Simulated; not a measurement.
# Ni4Sn4Ho2, PBE: a self-consistent calculation at fixed positions

Program: an electronic-structure code (development build), plane waves with its own PAW datasets. The cell is a known structure type with other elements put in, at an estimated volume. It was generated, and needn't be a real material.

## Input

Lengths are in Å, energies in eV and positions fractional. Keys for the starting density, mixing and convergence are left out.

```yaml
crystal:
  lattice:
    - [3.39823811, 2.79701114, 0.0]
    - [3.39823811, -2.79701114, 0.0]
    - [0.0, 0.0, -11.84678162]
  atoms:
    - { symbol: Ni, position: [0.2038, 0.2038, 0.0], spin: 2.0 }
    - { symbol: Ni, position: [0.7962, 0.7962, 0.5], spin: -2.0 }
    - { symbol: Ni, position: [0.7962, 0.7962, 0.0], spin: 2.0 }
    - { symbol: Ni, position: [0.2038, 0.2038, 0.5], spin: -2.0 }
    - { symbol: Sn, position: [0.3117, 0.6883, 0.432] }
    - { symbol: Sn, position: [0.6883, 0.3117, 0.932] }
    - { symbol: Sn, position: [0.6883, 0.3117, 0.568] }
    - { symbol: Sn, position: [0.3117, 0.6883, 0.068] }
    - { symbol: Ho, position: [0.2027, 0.7973, 0.75], spin: 4.0 }
    - { symbol: Ho, position: [0.7973, 0.2027, 0.25], spin: -4.0 }
kpoints:
  mp_grid: { grid: [4, 4, 2], shift: [0.0, 0.0, 0.5] }
magnetization:
  spin_polarized: true
scf:
  occupations: { method: fermi_dirac }
hamiltonian:
  pseudopotentials: { kind: paw }
  xc: pbe
basis:
  ecutwfc: 420
```

## Result

- Free energy: -70094.5831 eV per cell, -7009.4583 eV per atom (its zero depends on the PAW datasets)
- Energy extrapolated to zero smearing: -70094.3908 eV per cell
- Valence electrons: 170
- k-points at the start of the run: 10
- Spin: collinear
- Total spin moment of the cell: about 0.0 μB

Electrons near each atom are the smooth valence density's integral over a sphere (radii in Å: Ni 1.38, Sn 1.40, Ho 1.40). The spheres may overlap, only waves up to 11 Å⁻¹ are summed, and the values aren't ionic charges. The spin moments are the program's own, from other spheres that don't overlap.

| Atom | Electrons | Spin moment, μB |
|---|---|---|
| Ni 1 | 18.00 | 0.00 |
| Ni 2 | 18.00 | 0.00 |
| Ni 3 | 18.00 | 0.00 |
| Ni 4 | 18.00 | 0.00 |
| Sn 5 | 12.68 | 0.00 |
| Sn 6 | 12.68 | 0.00 |
| Sn 7 | 12.68 | 0.00 |
| Sn 8 | 12.68 | 0.00 |
| Ho 9 | 18.70 | 3.35 |
| Ho 10 | 18.70 | -3.35 |

Long-wave Fourier components of the smooth valence density, as its integral over the cell times exp(-iG·r), in electrons:

| h k l | d, Å | Re | Im |
|---|---|---|---|
| 0 0 2 | 5.923 | 61.6 | 0.00 |
| 0 1 0 | 4.319 | 11.6 | 0.00 |
| 1 0 0 | 4.319 | 11.6 | 0.00 |
| 0 1 1 | 4.058 | -14.9 | 0.00 |
| 0 1 -1 | 4.058 | 14.9 | 0.00 |
| 1 0 1 | 4.058 | 14.9 | 0.00 |
| 1 0 -1 | 4.058 | -14.9 | 0.00 |
| 0 1 2 | 3.490 | -1.05 | 0.00 |
| 0 1 -2 | 3.490 | -1.05 | 0.00 |
| 1 0 2 | 3.490 | -1.05 | 0.00 |
| 1 0 -2 | 3.490 | -1.05 | 0.00 |
| 1 1 0 | 3.398 | 17.0 | 0.00 |
| 0 0 4 | 2.962 | 76.3 | 0.00 |
| 1 1 2 | 2.948 | -51.1 | 0.00 |

This state isn't known to be the ground state. An open f shell has many self-consistent states, and a run often ends in a higher one.
